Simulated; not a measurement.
# O3Sn2K2, PBE: a self-consistent calculation at fixed positions

Program: an electronic-structure code (development build), plane waves with its own PAW datasets. The cell matches entry 1527186 of the Crystallography Open Database, at 1.022 times its volume per atom.

## Input

Lengths are in Å, energies in eV and positions fractional. Keys for the starting density, mixing and convergence are left out.

```yaml
crystal:
  lattice:
    - [3.022113, 1.744818, 4.81007]
    - [-3.022113, 1.744818, 4.81007]
    - [0.0, -3.489637, 4.81007]
  atoms:
    - { symbol: O, position: [0.0, 0.0, 0.5] }
    - { symbol: O, position: [0.5, 0.0, 0.0] }
    - { symbol: O, position: [0.0, 0.5, 0.0] }
    - { symbol: Sn, position: [0.24013, 0.24013, 0.24013] }
    - { symbol: Sn, position: [0.75987, 0.75987, 0.75987] }
    - { symbol: K, position: [0.0, 0.0, 0.0] }
    - { symbol: K, position: [0.5, 0.5, 0.5] }
kpoints:
  mp_grid: { grid: [4, 4, 4], shift: [0.0, 0.0, 0.0] }
magnetization:
  spin_polarized: false
scf:
  occupations: { method: fermi_dirac }
  lower_state_search: "off"
hamiltonian:
  pseudopotentials: { kind: paw }
  xc: pbe
basis:
  ecutwfc: 420
```

## Result

- Free energy: -16828.8609 eV per cell, -2404.1230 eV per atom (its zero depends on the PAW datasets)
- Energy extrapolated to zero smearing: -16828.8608 eV per cell
- Valence electrons: 64
- k-points at the start of the run: 13
- Spin: not polarised

Electrons near each atom are the smooth valence density's integral over a sphere (radii in Å: O 0.95, Sn 1.40, K 1.40). The spheres may overlap, only waves up to 11 Å⁻¹ are summed, and the values aren't ionic charges.

| Atom | Electrons |
|---|---|
| O 1 | 5.69 |
| O 2 | 5.69 |
| O 3 | 5.69 |
| Sn 4 | 12.49 |
| Sn 5 | 12.49 |
| K 6 | 7.84 |
| K 7 | 7.84 |

Long-wave Fourier components of the smooth valence density, as its integral over the cell times exp(-iG·r), in electrons:

| h k l | d, Å | Re | Im |
|---|---|---|---|
| 1 0 0 | 4.921 | 6.84 | 0.00 |
| 0 0 1 | 4.921 | 6.84 | 0.00 |
| 0 1 0 | 4.921 | 6.84 | 0.00 |
| 1 1 1 | 4.810 | -20.4 | 0.00 |
| 1 0 1 | 4.237 | -12.8 | 0.00 |
| 0 1 1 | 4.237 | -12.8 | 0.00 |
| 1 1 0 | 4.237 | -12.8 | 0.00 |
| 1 -1 0 | 3.022 | 22.0 | 0.00 |
| 0 1 -1 | 3.022 | 22.0 | 0.00 |
| 1 0 -1 | 3.022 | 22.0 | 0.00 |
| 1 1 2 | 2.970 | 21.0 | 0.00 |
| 2 1 1 | 2.970 | 21.0 | 0.00 |
| 1 2 1 | 2.970 | 21.0 | 0.00 |
| 1 -1 1 | 2.575 | -11.3 | 0.00 |

This state isn't known to be the ground state.
